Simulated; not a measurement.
# Lu4S8Mg2, LDA: a self-consistent calculation at fixed positions

Program: an electronic-structure code (development build), plane waves with its own PAW datasets. The cell is a slab in vacuum. It was generated, and needn't be a real material.

## Input

Lengths are in Å, energies in eV and positions fractional. Keys for the starting density, mixing and convergence are left out.

```yaml
crystal:
  lattice:
    - [7.759907, 0.0, 0.0]
    - [3.778395, 6.862193, 0.0]
    - [0.0, 0.0, 15.733677]
  atoms:
    - { symbol: Lu, position: [0.670244, 0.660232, 0.053654] }
    - { symbol: Lu, position: [0.663314, 0.153891, 0.044262] }
    - { symbol: Lu, position: [0.181353, 0.648838, 0.053855] }
    - { symbol: Lu, position: [0.833659, 0.827573, 0.251121] }
    - { symbol: S, position: [0.668105, 0.623997, 0.362194] }
    - { symbol: S, position: [0.00543, 0.472276, 0.151688] }
    - { symbol: S, position: [0.191236, 0.651594, 0.353001] }
    - { symbol: S, position: [0.182712, 0.131367, 0.354578] }
    - { symbol: S, position: [0.659281, 0.176418, 0.360386] }
    - { symbol: S, position: [0.016197, 0.984354, 0.149307] }
    - { symbol: S, position: [0.504505, 0.499276, 0.150465] }
    - { symbol: S, position: [0.48631, 0.002558, 0.153417] }
    - { symbol: Mg, position: [0.160676, 0.151505, 0.190913] }
    - { symbol: Mg, position: [0.541801, 0.47465, 0.312914] }
kpoints:
  mp_grid: { grid: [3, 3, 1], shift: [0.5, 0.5, 0.0] }
magnetization:
  spin_polarized: false
scf:
  occupations: { method: fermi_dirac, width: 0.0468 }
  lower_state_search: "off"
hamiltonian:
  pseudopotentials: { kind: paw }
  xc: lda
basis:
  ecutwfc: 420
```

## Result

- Free energy: -68734.7863 eV per cell, -4909.6276 eV per atom (its zero depends on the PAW datasets)
- Energy extrapolated to zero smearing: -68734.7380 eV per cell
- Valence electrons: 168
- k-points at the start of the run: 5
- Spin: not polarised

Electrons near each atom are the smooth valence density's integral over a sphere (radii in Å: Lu 1.40, S 1.32, Mg 1.40). The spheres may overlap, only waves up to 11 Å⁻¹ are summed, and the values aren't ionic charges.

| Atom | Electrons |
|---|---|
| Lu 1 | 22.69 |
| Lu 2 | 22.61 |
| Lu 3 | 22.69 |
| Lu 4 | 22.64 |
| S 5 | 5.19 |
| S 6 | 5.32 |
| S 7 | 4.99 |
| S 8 | 4.82 |
| S 9 | 5.09 |
| S 10 | 5.37 |
| S 11 | 5.31 |
| S 12 | 5.32 |
| Mg 13 | 9.44 |
| Mg 14 | 9.75 |

Long-wave Fourier components of the smooth valence density, as its integral over the cell times exp(-iG·r), in electrons:

| h k l | d, Å | Re | Im |
|---|---|---|---|
| 0 0 1 | 15.734 | 67.9 | -103 |
| 0 0 2 | 7.867 | 7.70 | -40.0 |
| 0 1 0 | 6.862 | -6.68 | 29.0 |
| 1 0 0 | 6.798 | -7.14 | 31.4 |
| 1 1 0 | 6.712 | 5.02 | 28.4 |
| 0 1 1 | 6.290 | 12.2 | 13.4 |
| 0 1 -1 | 6.290 | -23.8 | 16.7 |
| 1 0 1 | 6.240 | 11.4 | 10.4 |
| 1 0 -1 | 6.240 | -24.3 | 16.5 |
| 1 1 1 | 6.174 | 17.4 | 19.5 |
| 1 1 -1 | 6.174 | -11.2 | 14.2 |
| 0 0 3 | 5.245 | 36.2 | -37.4 |
| 0 1 2 | 5.171 | -7.26 | -1.30 |
| 0 1 -2 | 5.171 | -25.0 | 1.50 |

This state isn't known to be the ground state.
